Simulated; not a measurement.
# Ag4CdLu, r2SCANh: a self-consistent calculation at fixed positions

Program: an electronic-structure code (development build), plane waves with its own PAW datasets. The cell is a known structure type with other elements put in, at an estimated volume. It was generated, and needn't be a real material.

## Input

Lengths are in Å, energies in eV and positions fractional. Keys for the starting density, mixing and convergence are left out.

```yaml
crystal:
  lattice:
    - [0.0, 3.832012, 3.832012]
    - [3.832012, 0.0, 3.832012]
    - [3.832012, 3.832012, 0.0]
  atoms:
    - { symbol: Ag, position: [0.37423, 0.37423, 0.37423] }
    - { symbol: Ag, position: [0.87731, 0.37423, 0.37423] }
    - { symbol: Ag, position: [0.37423, 0.37423, 0.87731] }
    - { symbol: Ag, position: [0.37423, 0.87731, 0.37423] }
    - { symbol: Cd, position: [0.0, 0.0, 0.0] }
    - { symbol: Lu, position: [0.75, 0.75, 0.75] }
kpoints:
  mp_grid: { grid: [2, 2, 2], shift: [0, 0, 0] }
magnetization:
  spin_polarized: false
scf:
  occupations: { method: fermi_dirac }
hamiltonian:
  pseudopotentials: { kind: paw }
  xc: r2scanh
basis:
  ecutwfc: 500
```

## Result

The hybrid ran on the mesh above. Its free energy and density were then corrected to a 4×4×4 mesh, by adding the change that an r2SCAN run showed between the two meshes.

- Free energy: -53425.3242 eV per cell, -8904.2207 eV per atom (its zero depends on the PAW datasets)
- Valence electrons: 121
- k-points at the start of the run: 3
- Spin: not polarised

Electrons near each atom are the smooth valence density's integral over a sphere (radii in Å: Ag 1.40, Cd 1.40, Lu 1.40). The spheres may overlap, only waves up to 11 Å⁻¹ are summed, and the values aren't ionic charges.

| Atom | Electrons |
|---|---|
| Ag 1 | 18.27 |
| Ag 2 | 18.27 |
| Ag 3 | 18.27 |
| Ag 4 | 18.27 |
| Cd 5 | 18.70 |
| Lu 6 | 22.74 |

Long-wave Fourier components of the smooth valence density, as its integral over the cell times exp(-iG·r), in electrons:

| h k l | d, Å | Re | Im |
|---|---|---|---|
| 0 1 0 | 4.425 | -5.27 | -1.90 |
| 1 0 0 | 4.425 | -5.27 | -1.90 |
| 0 0 1 | 4.425 | -5.27 | -1.90 |
| 1 1 1 | 4.425 | -5.27 | 1.90 |
| 1 1 0 | 3.832 | -4.40 | 0.00 |
| 0 1 1 | 3.832 | -4.40 | 0.00 |
| 1 0 1 | 3.832 | -4.40 | 0.00 |
| 1 -1 0 | 2.710 | 28.5 | 0.00 |
| 0 1 -1 | 2.710 | 28.5 | 0.00 |
| 1 0 -1 | 2.710 | 28.5 | 0.00 |
| 1 2 1 | 2.710 | 28.5 | 0.00 |
| 2 1 1 | 2.710 | 28.5 | 0.00 |
| 1 1 2 | 2.710 | 28.5 | 0.00 |
| 0 2 1 | 2.311 | 25.0 | -28.4 |

This state isn't known to be the ground state.
